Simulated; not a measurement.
# Cl8SbI3, PBEsol: a self-consistent calculation at fixed positions

Program: an electronic-structure code (development build), plane waves with its own PAW datasets. The cell is strained, with displaced atoms. It was generated, and needn't be a real material.

## Input

Lengths are in Å, energies in eV and positions fractional. Keys for the starting density, mixing and convergence are left out.

```yaml
crystal:
  lattice:
    - [6.989769, -0.023611, -0.029463]
    - [1.003418, 6.921706, 0.090596]
    - [0.926314, 0.179864, 7.681586]
  atoms:
    - { symbol: Cl, position: [0.489113, 0.26531, 0.918911] }
    - { symbol: Cl, position: [0.458793, 0.725012, 0.076246] }
    - { symbol: Cl, position: [0.840021, 0.211441, 0.48855] }
    - { symbol: Cl, position: [0.15194, 0.796296, 0.515166] }
    - { symbol: Cl, position: [0.716736, 0.686852, 0.456439] }
    - { symbol: Cl, position: [0.323872, 0.283943, 0.53231] }
    - { symbol: Sb, position: [0.986688, 0.502064, 0.533133] }
    - { symbol: I, position: [0.985341, 0.000294, 0.997312] }
    - { symbol: I, position: [0.673816, 0.235264, 0.158035] }
    - { symbol: I, position: [0.31207, 0.80761, 0.831591] }
    - { symbol: Cl, position: [0.128372, 0.471346, 0.197953] }
    - { symbol: Cl, position: [0.873779, 0.57242, 0.818977] }
kpoints:
  mp_grid: { grid: [3, 3, 3], shift: [0.5, 0.5, 0.0] }
magnetization:
  spin_polarized: false
scf:
  occupations: { method: fermi_dirac, width: 0.0103 }
  lower_state_search: "off"
hamiltonian:
  pseudopotentials: { kind: paw }
  xc: pbesol
basis:
  ecutwfc: 420
```

## Result

- Free energy: -37194.8254 eV per cell, -3099.5688 eV per atom (its zero depends on the PAW datasets)
- Energy extrapolated to zero smearing: -37194.8254 eV per cell
- Valence electrons: 122
- k-points at the start of the run: 14
- Spin: not polarised

Electrons near each atom are the smooth valence density's integral over a sphere (radii in Å: Cl 1.28, Sb 1.40, I 1.40). The spheres may overlap, only waves up to 11 Å⁻¹ are summed, and the values aren't ionic charges.

| Atom | Electrons |
|---|---|
| Cl 1 | 6.13 |
| Cl 2 | 6.22 |
| Cl 3 | 6.14 |
| Cl 4 | 6.15 |
| Cl 5 | 6.25 |
| Cl 6 | 6.08 |
| Sb 7 | 13.13 |
| I 8 | 15.07 |
| I 9 | 15.00 |
| I 10 | 15.09 |
| Cl 11 | 6.11 |
| Cl 12 | 6.19 |

Long-wave Fourier components of the smooth valence density, as its integral over the cell times exp(-iG·r), in electrons:

| h k l | d, Å | Re | Im |
|---|---|---|---|
| 0 0 1 | 7.682 | 9.23 | 3.09 |
| 0 1 0 | 6.921 | -4.89 | 0.30 |
| 1 0 0 | 6.880 | 14.8 | 0.44 |
| 1 0 1 | 5.428 | 3.32 | 1.92 |
| 1 1 0 | 5.246 | 17.8 | 0.77 |
| 0 1 1 | 5.240 | 4.79 | 2.09 |
| 0 1 -1 | 5.049 | 42.6 | -2.35 |
| 1 0 -1 | 4.867 | -28.6 | -3.76 |
| 1 -1 0 | 4.580 | -24.0 | -7.55 |
| 1 1 1 | 4.577 | 43.5 | -2.12 |
| 1 1 -1 | 4.123 | 18.8 | 5.08 |
| 1 -1 1 | 4.019 | 15.0 | -0.07 |
| 1 -1 -1 | 3.853 | -2.43 | 3.35 |
| 0 0 2 | 3.841 | 25.8 | -3.34 |

This state isn't known to be the ground state.
